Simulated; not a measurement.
# Pr2Co2SiC, PBE +U: a self-consistent calculation at fixed positions

Program: an electronic-structure code (development build), plane waves with its own PAW datasets. The cell matches entry 4338730 of the Crystallography Open Database, at 1.032 times its volume per atom.

## Input

Lengths are in Å, energies in eV and positions fractional. Keys for the starting density, mixing and convergence are left out.

```yaml
crystal:
  lattice:
    - [-2.02268372, 3.08569556, 4.54240986]
    - [2.02268372, -3.08569556, 4.54240986]
    - [2.02268372, 3.08569556, -4.54240986]
  atoms:
    - { symbol: Pr, position: [0.30991, 0.80991, 0.5] }
    - { symbol: Pr, position: [0.69009, 0.19009, 0.5] }
    - { symbol: Co, position: [0.7956, 0.5, 0.2956] }
    - { symbol: Co, position: [0.2044, 0.5, 0.7044] }
    - { symbol: Si, position: [0.0, 0.0, 0.0] }
    - { symbol: C, position: [0.5, 0.5, 0.0] }
kpoints:
  mp_grid: { grid: [4, 5, 5], shift: [0.0, 0.5, 0.0] }
magnetization:
  spin_polarized: true
scf:
  occupations: { method: fermi_dirac }
hamiltonian:
  pseudopotentials: { kind: paw }
  xc: pbe
  hubbard:
    projectors: all-electron-ortho-atomic
    sites:
      - { species: Co, l: d, u_eff: 6.43 }
      - { species: Pr, l: f, u_eff: 3.47 }
basis:
  ecutwfc: 420
```

## Result

- Free energy: -25002.0942 eV per cell, -4167.0157 eV per atom (its zero depends on the PAW datasets)
- Energy extrapolated to zero smearing: -25002.0494 eV per cell
- Valence electrons: 68
- k-points at the start of the run: 51 (the crystal's symmetry wasn't imposed)
- Spin: collinear
- Total spin moment of the cell: about 8.5 μB

Electrons near each atom are the smooth valence density's integral over a sphere (radii in Å: Pr 1.40, Co 1.39, Si 1.40, C 1.06). The spheres may overlap, only waves up to 11 Å⁻¹ are summed, and the values aren't ionic charges. The spin moments are the program's own, from other spheres that don't overlap.

| Atom | Electrons | Spin moment, μB |
|---|---|---|
| Pr 1 | 10.41 | 2.05 |
| Pr 2 | 10.41 | 2.05 |
| Co 3 | 17.05 | 1.64 |
| Co 4 | 17.05 | 1.64 |
| Si 5 | 3.46 | -0.07 |
| C 6 | 3.92 | -0.09 |

Long-wave Fourier components of the smooth valence density, as its integral over the cell times exp(-iG·r), in electrons:

| h k l | d, Å | Re | Im |
|---|---|---|---|
| 0 1 -1 | 5.105 | 0.92 | 0.00 |
| 1 0 0 | 5.105 | 0.92 | 0.00 |
| 1 1 -1 | 4.542 | 22.6 | 0.00 |
| 0 1 0 | 3.696 | -23.4 | -0.02 |
| 1 0 -1 | 3.696 | -23.4 | 0.02 |
| 0 0 1 | 3.383 | -16.3 | 0.02 |
| 1 -1 0 | 3.383 | -16.3 | -0.02 |
| 1 -1 1 | 3.086 | -6.04 | 0.00 |
| 1 2 -2 | 2.719 | 14.0 | 0.00 |
| 2 1 -1 | 2.719 | 14.0 | 0.00 |
| 2 0 -1 | 2.713 | 3.10 | -0.02 |
| 0 2 -1 | 2.713 | 3.10 | 0.02 |
| 1 1 0 | 2.713 | 3.10 | 0.02 |
| 1 1 -2 | 2.713 | 3.10 | -0.02 |

This state isn't known to be the ground state. An open f shell has many self-consistent states, and a run often ends in a higher one.
